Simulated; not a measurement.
# Li2B6V2, revPBE: a self-consistent calculation at fixed positions

Program: an electronic-structure code (development build), plane waves with its own PAW datasets. The cell is a known structure type with other elements put in, at an estimated volume. It was generated, and needn't be a real material.

## Input

Lengths are in Å, energies in eV and positions fractional. Keys for the starting density, mixing and convergence are left out.

```yaml
crystal:
  lattice:
    - [0.0, 7.07624757, 0.0]
    - [3.53812378, 0.0, 0.0]
    - [1.76906189, 1.76906189, -4.49779629]
  atoms:
    - { symbol: Li, position: [0.313, 0.626, 0.748], spin: 0.0 }
    - { symbol: Li, position: [0.813, 0.626, 0.748], spin: 0.0 }
    - { symbol: B, position: [0.376, 0.252, 0.496], spin: 0.0 }
    - { symbol: B, position: [0.876, 0.252, 0.496], spin: 0.0 }
    - { symbol: B, position: [0.126, 0.752, 0.496], spin: 0.0 }
    - { symbol: B, position: [0.626, 0.752, 0.496], spin: 0.0 }
    - { symbol: V, position: [0.0, 0.0, 0.0], spin: 2.0 }
    - { symbol: V, position: [0.5, 0.0, 0.0], spin: 2.0 }
    - { symbol: B, position: [0.1955, 0.391, 0.218], spin: 0.0 }
    - { symbol: B, position: [0.6955, 0.391, 0.218], spin: 0.0 }
kpoints:
  mp_grid: { grid: [3, 6, 4], shift: [0.0, 0.5, 0.0] }
magnetization:
  spin_polarized: true
scf:
  occupations: { method: gaussian, width: 0.0209 }
hamiltonian:
  pseudopotentials: { kind: paw }
  xc: revpbe
basis:
  ecutwfc: 420
```

## Result

- Free energy: -7172.5702 eV per cell, -717.2570 eV per atom (its zero depends on the PAW datasets)
- Energy extrapolated to zero smearing: -7172.5697 eV per cell
- Valence electrons: 50
- k-points at the start of the run: 36
- Spin: collinear
- Total spin moment of the cell: about 2.7 μB

Electrons near each atom are the smooth valence density's integral over a sphere (radii in Å: Li 1.40, B 1.15, V 1.40). The spheres may overlap, only waves up to 11 Å⁻¹ are summed, and the values aren't ionic charges. The spin moments are the program's own, from other spheres that don't overlap.

| Atom | Electrons | Spin moment, μB |
|---|---|---|
| Li 1 | 3.81 | -0.02 |
| Li 2 | 3.81 | -0.02 |
| B 3 | 2.37 | -0.07 |
| B 4 | 2.37 | -0.07 |
| B 5 | 2.37 | -0.06 |
| B 6 | 2.37 | -0.06 |
| V 7 | 11.68 | 1.56 |
| V 8 | 11.68 | 1.56 |
| B 9 | 2.49 | -0.09 |
| B 10 | 2.49 | -0.09 |

Long-wave Fourier components of the smooth valence density, as its integral over the cell times exp(-iG·r), in electrons:

| h k l | d, Å | Re | Im |
|---|---|---|---|
| 0 0 1 | 4.498 | 13.3 | 0.61 |
| 2 0 0 | 3.293 | 12.4 | 1.04 |
| 2 0 1 | 3.293 | 12.4 | -1.04 |
| 0 1 0 | 3.293 | 12.4 | 1.04 |
| 0 1 1 | 3.293 | 12.4 | -1.04 |
| 2 1 1 | 2.502 | 16.0 | 0.00 |
| 2 -1 0 | 2.502 | 16.0 | 0.00 |
| 2 0 -1 | 2.288 | 16.1 | 1.04 |
| 2 0 2 | 2.288 | 16.1 | -1.04 |
| 0 1 2 | 2.288 | 16.1 | -1.04 |
| 0 1 -1 | 2.288 | 16.1 | 1.04 |
| 0 0 2 | 2.249 | 11.0 | -0.81 |
| 2 1 0 | 2.186 | 15.1 | -1.93 |
| 2 -1 -1 | 2.186 | 15.1 | -1.93 |

This state isn't known to be the ground state.
